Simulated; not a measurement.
# S6Rb, r2SCAN: a self-consistent calculation at fixed positions

Program: an electronic-structure code (development build), plane waves with its own PAW datasets. The system is an isolated atom, molecule or cluster in a periodic box.

## Input

Lengths are in Å, energies in eV and positions fractional. Keys for the starting density, mixing and convergence are left out.

```yaml
crystal:
  lattice:
    - [16.021445, 0.0, 0.0]
    - [0.0, 16.021445, 0.0]
    - [0.0, 0.0, 16.021445]
  atoms:
    - { symbol: S, position: [0.381441416, 0.431550021, 0.362311764] }
    - { symbol: S, position: [0.5, 0.363100218, 0.637688236] }
    - { symbol: S, position: [0.381441416, 0.568449979, 0.637688236] }
    - { symbol: S, position: [0.618558584, 0.431550021, 0.362311764] }
    - { symbol: S, position: [0.5, 0.636899782, 0.362311764] }
    - { symbol: S, position: [0.618558584, 0.568449979, 0.637688236] }
    - { symbol: Rb, position: [0.5, 0.5, 0.5] }
kpoints:
  mp_grid: { grid: [1, 1, 1], shift: [0.0, 0.0, 0.0] }
magnetization:
  spin_polarized: false
scf:
  occupations: { method: gaussian, width: 0.0146 }
  lower_state_search: "off"
hamiltonian:
  pseudopotentials: { kind: paw }
  xc: r2scan
total_charge: 1
basis:
  ecutwfc: 500
```

## Result

- Free energy: -8686.9351 eV per cell, -1240.9907 eV per atom (its zero depends on the PAW datasets)
- Energy extrapolated to zero smearing: -8686.9262 eV per cell
- Valence electrons: 44
- k-points at the start of the run: 1
- Spin: not polarised

Electrons near each atom are the smooth valence density's integral over a sphere (radii in Å: S 1.32, Rb 1.40). The spheres may overlap, only waves up to 11 Å⁻¹ are summed, and the values aren't ionic charges.

| Atom | Electrons |
|---|---|
| S 1 | 4.66 |
| S 2 | 4.66 |
| S 3 | 4.66 |
| S 4 | 4.66 |
| S 5 | 4.66 |
| S 6 | 4.66 |
| Rb 7 | 7.52 |

Long-wave Fourier components of the smooth valence density, as its integral over the cell times exp(-iG·r), in electrons:

| h k l | d, Å | Re | Im |
|---|---|---|---|
| 0 0 1 | 16.021 | -30.6 | 0.00 |
| 0 1 0 | 16.021 | -36.7 | 0.00 |
| 1 0 0 | 16.021 | -36.7 | 0.00 |
| 0 1 1 | 11.329 | 25.3 | 0.00 |
| 0 1 -1 | 11.329 | 26.6 | 0.00 |
| 1 0 1 | 11.329 | 26.0 | 0.00 |
| 1 0 -1 | 11.329 | 26.0 | 0.00 |
| 1 1 0 | 11.329 | 30.4 | 0.00 |
| 1 -1 0 | 11.329 | 30.4 | 0.00 |
| 1 1 1 | 9.250 | -23.0 | 0.00 |
| 1 1 -1 | 9.250 | -20.7 | 0.00 |
| 1 -1 1 | 9.250 | -20.7 | 0.00 |
| 1 -1 -1 | 9.250 | -23.0 | 0.00 |
| 0 0 2 | 8.011 | 2.86 | 0.00 |

This state isn't known to be the ground state.
